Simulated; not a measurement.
# Hg2Sn2La2, r2SCAN: a self-consistent calculation at fixed positions

Program: an electronic-structure code (development build), plane waves with its own PAW datasets. The cell is a known structure type with other elements put in, then strained and with its atoms displaced. It was generated, and needn't be a real material.

## Input

Lengths are in Å, energies in eV and positions fractional. Keys for the starting density, mixing and convergence are left out.

```yaml
crystal:
  lattice:
    - [-2.349114, 3.6923, 4.00032]
    - [4.701434, -0.018891, 0.019106]
    - [2.319332, 3.748598, -4.068975]
  atoms:
    - { symbol: Hg, position: [0.8841, 0.658227, 0.53198] }
    - { symbol: Hg, position: [0.473172, 0.694123, 0.116742] }
    - { symbol: Sn, position: [0.321051, 0.013652, 0.299039] }
    - { symbol: Sn, position: [0.713038, 0.017462, 0.678836] }
    - { symbol: La, position: [0.304003, 0.306452, 0.695812] }
    - { symbol: La, position: [0.886341, 0.375892, 0.11362] }
kpoints:
  mp_grid: { grid: [4, 5, 3], shift: [0.0, 0.5, 0.5] }
magnetization:
  spin_polarized: false
scf:
  occupations: { method: methfessel_paxton, width: 0.0885 }
  lower_state_search: "off"
hamiltonian:
  pseudopotentials: { kind: paw }
  xc: r2scan
basis:
  ecutwfc: 500
```

## Result

- Free energy: -52264.7039 eV per cell, -8710.7840 eV per atom (its zero depends on the PAW datasets)
- Energy extrapolated to zero smearing: -52264.7047 eV per cell
- Valence electrons: 90
- k-points at the start of the run: 31
- Spin: not polarised

Electrons near each atom are the smooth valence density's integral over a sphere (radii in Å: Hg 1.40, Sn 1.40, La 1.40). The spheres may overlap, only waves up to 11 Å⁻¹ are summed, and the values aren't ionic charges.

| Atom | Electrons |
|---|---|
| Hg 1 | 18.90 |
| Hg 2 | 18.87 |
| Sn 3 | 12.52 |
| Sn 4 | 12.54 |
| La 5 | 8.31 |
| La 6 | 8.28 |

Long-wave Fourier components of the smooth valence density, as its integral over the cell times exp(-iG·r), in electrons:

| h k l | d, Å | Re | Im |
|---|---|---|---|
| 0 0 1 | 5.526 | -9.29 | -6.43 |
| 1 0 0 | 5.426 | -8.42 | 7.11 |
| 0 1 0 | 4.079 | 0.26 | 15.3 |
| 1 -1 -1 | 4.050 | 0.27 | 16.4 |
| 1 0 -1 | 4.044 | -2.47 | -18.0 |
| 1 -1 0 | 3.989 | -1.79 | 0.48 |
| 0 1 1 | 3.960 | 4.10 | -0.29 |
| 1 0 1 | 3.720 | -28.4 | 1.04 |
| 0 1 -1 | 2.864 | -11.1 | -3.25 |
| 1 -1 -2 | 2.834 | -14.7 | -7.14 |
| 1 1 0 | 2.825 | -13.4 | -7.45 |
| 2 -1 -1 | 2.816 | -10.7 | -3.74 |
| 1 -1 1 | 2.771 | -5.07 | 23.5 |
| 0 0 2 | 2.763 | -1.17 | -23.1 |

This state isn't known to be the ground state.
